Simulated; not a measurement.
# HgAg2I4, a composed functional: a self-consistent calculation at fixed positions

Program: an electronic-structure code (development build), plane waves with its own PAW datasets. The cell is strained, with displaced atoms. It was generated, and needn't be a real material.

## Input

Lengths are in Å, energies in eV and positions fractional. Keys for the starting density, mixing and convergence are left out.

```yaml
crystal:
  lattice:
    - [0.009075, 6.42716, -0.06906]
    - [6.159818, 0.009075, 0.061246]
    - [3.023206, 3.287172, -6.427749]
  atoms:
    - { symbol: Hg, position: [0.982009, 0.993502, 0.013081] }
    - { symbol: Ag, position: [0.506772, 0.485217, 0.001294] }
    - { symbol: I, position: [0.373134, 0.392936, 0.732789] }
    - { symbol: I, position: [0.621952, 0.091142, 0.257643] }
    - { symbol: I, position: [0.891984, 0.858383, 0.753954] }
    - { symbol: I, position: [0.180716, 0.654694, 0.219813] }
    - { symbol: Ag, position: [0.709018, 0.202828, 0.552645] }
kpoints:
  mp_grid: { grid: [3, 3, 3], shift: [0.0, 0.0, 0.0] }
magnetization:
  spin_polarized: false
scf:
  occupations: { method: tetrahedron }
  lower_state_search: "off"
hamiltonian:
  pseudopotentials: { kind: paw }
  xc: { exchange: r2scan, correlation: pbe }
basis:
  ecutwfc: 500
```

## Result

- Free energy: -59145.2392 eV per cell, -8449.3199 eV per atom (its zero depends on the PAW datasets)
- Valence electrons: 126
- k-points at the start of the run: 14
- Spin: not polarised

Electrons near each atom are the smooth valence density's integral over a sphere (radii in Å: Hg 1.40, Ag 1.40, I 1.40). The spheres may overlap, only waves up to 11 Å⁻¹ are summed, and the values aren't ionic charges.

| Atom | Electrons |
|---|---|
| Hg 1 | 18.64 |
| Ag 2 | 18.09 |
| I 3 | 15.16 |
| I 4 | 15.18 |
| I 5 | 15.16 |
| I 6 | 15.16 |
| Ag 7 | 18.03 |

Long-wave Fourier components of the smooth valence density, as its integral over the cell times exp(-iG·r), in electrons:

| h k l | d, Å | Re | Im |
|---|---|---|---|
| 0 0 1 | 6.422 | 19.5 | 4.16 |
| 1 0 1 | 5.797 | 0.60 | -11.4 |
| 1 0 0 | 5.698 | -7.05 | 14.4 |
| 0 1 0 | 5.596 | 7.12 | -10.4 |
| 0 1 1 | 5.512 | 2.06 | 12.1 |
| 1 1 1 | 4.454 | 15.0 | -3.47 |
| 1 -1 0 | 4.439 | 15.5 | 3.20 |
| 1 -1 1 | 3.702 | 44.6 | 39.0 |
| 1 1 2 | 3.661 | 43.3 | -47.9 |
| 1 1 0 | 3.658 | 45.1 | 55.4 |
| 1 -1 -1 | 3.603 | 34.0 | -41.0 |
| 1 0 2 | 3.599 | 1.41 | 15.2 |
| 0 1 -1 | 3.548 | -10.1 | 19.7 |
| 1 0 -1 | 3.528 | 11.2 | -14.1 |

This state isn't known to be the ground state.
